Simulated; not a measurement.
# Eu2O2I2, r2SCAN +U with spin-orbit coupling: a self-consistent calculation at fixed positions

Program: an electronic-structure code (development build), plane waves with its own PAW datasets. The cell matches entry 1534199 of the Crystallography Open Database, at 1.029 times its volume per atom.

## Input

Lengths are in Å, energies in eV and positions fractional. Keys for the starting density, mixing and convergence are left out.

```yaml
crystal:
  lattice:
    - [4.031643, 0.0, 0.0]
    - [0.0, 4.031643, 0.0]
    - [0.0, 0.0, 9.274899]
  atoms:
    - { symbol: Eu, position: [0.0, 0.5, 0.12], spin: 7, spin_axis: [1.0, 0.0, 0.0] }
    - { symbol: Eu, position: [0.5, 0.0, 0.88], spin: 7, spin_axis: [1.0, 0.0, 0.0] }
    - { symbol: O, position: [0.0, 0.0, 0.0] }
    - { symbol: O, position: [0.5, 0.5, 0.0] }
    - { symbol: I, position: [0.0, 0.5, 0.675] }
    - { symbol: I, position: [0.5, 0.0, 0.325] }
kpoints:
  mp_grid: { grid: [5, 5, 2], shift: [0.0, 0.0, 0.5] }
magnetization:
  noncollinear: true
  spin_orbit: true
scf:
  occupations: { method: fermi_dirac }
hamiltonian:
  pseudopotentials: { kind: paw_fr }
  xc: r2scan
  hubbard:
    projectors: all-electron-ortho-atomic
    sites: [{ species: Eu, l: f, u_eff: 5.35 }]
basis:
  ecutwfc: 500
```

## Result

- Free energy: -33701.9281 eV per cell, -5616.9880 eV per atom (its zero depends on the PAW datasets)
- Energy extrapolated to zero smearing: -33701.9203 eV per cell
- Valence electrons: 80
- k-points at the start of the run: 9
- Spin: spinor wavefunctions
- Total spin moment of the cell: about (12.0, 0.0, 0.0) μB

Electrons near each atom are the smooth valence density's integral over a sphere (radii in Å: Eu 1.40, O 0.95, I 1.40). The spheres may overlap, only waves up to 11 Å⁻¹ are summed, and the values aren't ionic charges. The spin moments are the program's own, under a smooth weight round each atom that overlaps its neighbours', so an atom can show some of a neighbour's spin and they needn't add up to the total.

| Atom | Electrons | Spin moment (x, y, z), μB |
|---|---|---|
| Eu 1 | 14.64 | 5.76, 0.00, 0.00 |
| Eu 2 | 14.64 | 5.76, 0.00, 0.00 |
| O 3 | 5.77 | 0.12, 0.00, 0.00 |
| O 4 | 5.77 | 0.12, 0.00, 0.00 |
| I 5 | 15.15 | -0.02, 0.00, 0.00 |
| I 6 | 15.15 | -0.02, 0.00, 0.00 |

Eigenvalues of the Hubbard occupation matrices (spin and orbital together):

- Eu 1 4f: 0.00 0.00 0.01 0.01 0.01 0.01 0.01 0.05 0.99 0.99 0.99 0.99 0.99 0.99
- Eu 2 4f: 0.00 0.00 0.01 0.01 0.01 0.01 0.01 0.05 0.99 0.99 0.99 0.99 0.99 0.99

Long-wave Fourier components of the smooth valence density, as its integral over the cell times exp(-iG·r), in electrons:

| h k l | d, Å | Re | Im |
|---|---|---|---|
| 0 0 1 | 9.275 | 20.0 | 0.00 |
| 0 0 2 | 4.637 | -3.16 | 0.00 |
| 0 1 1 | 3.697 | 0.00 | -6.00 |
| 0 1 -1 | 3.697 | 0.00 | 6.00 |
| 1 0 1 | 3.697 | 0.00 | 6.00 |
| 1 0 -1 | 3.697 | 0.00 | -6.00 |
| 0 0 3 | 3.092 | 17.3 | 0.00 |
| 0 1 2 | 3.043 | 0.00 | 35.8 |
| 0 1 -2 | 3.043 | 0.00 | -35.8 |
| 1 0 2 | 3.043 | 0.00 | -35.8 |
| 1 0 -2 | 3.043 | 0.00 | 35.8 |
| 1 1 0 | 2.851 | -28.5 | 0.00 |
| 1 -1 0 | 2.851 | -28.5 | 0.00 |
| 1 1 1 | 2.725 | 4.30 | 0.00 |

This state isn't known to be the ground state.
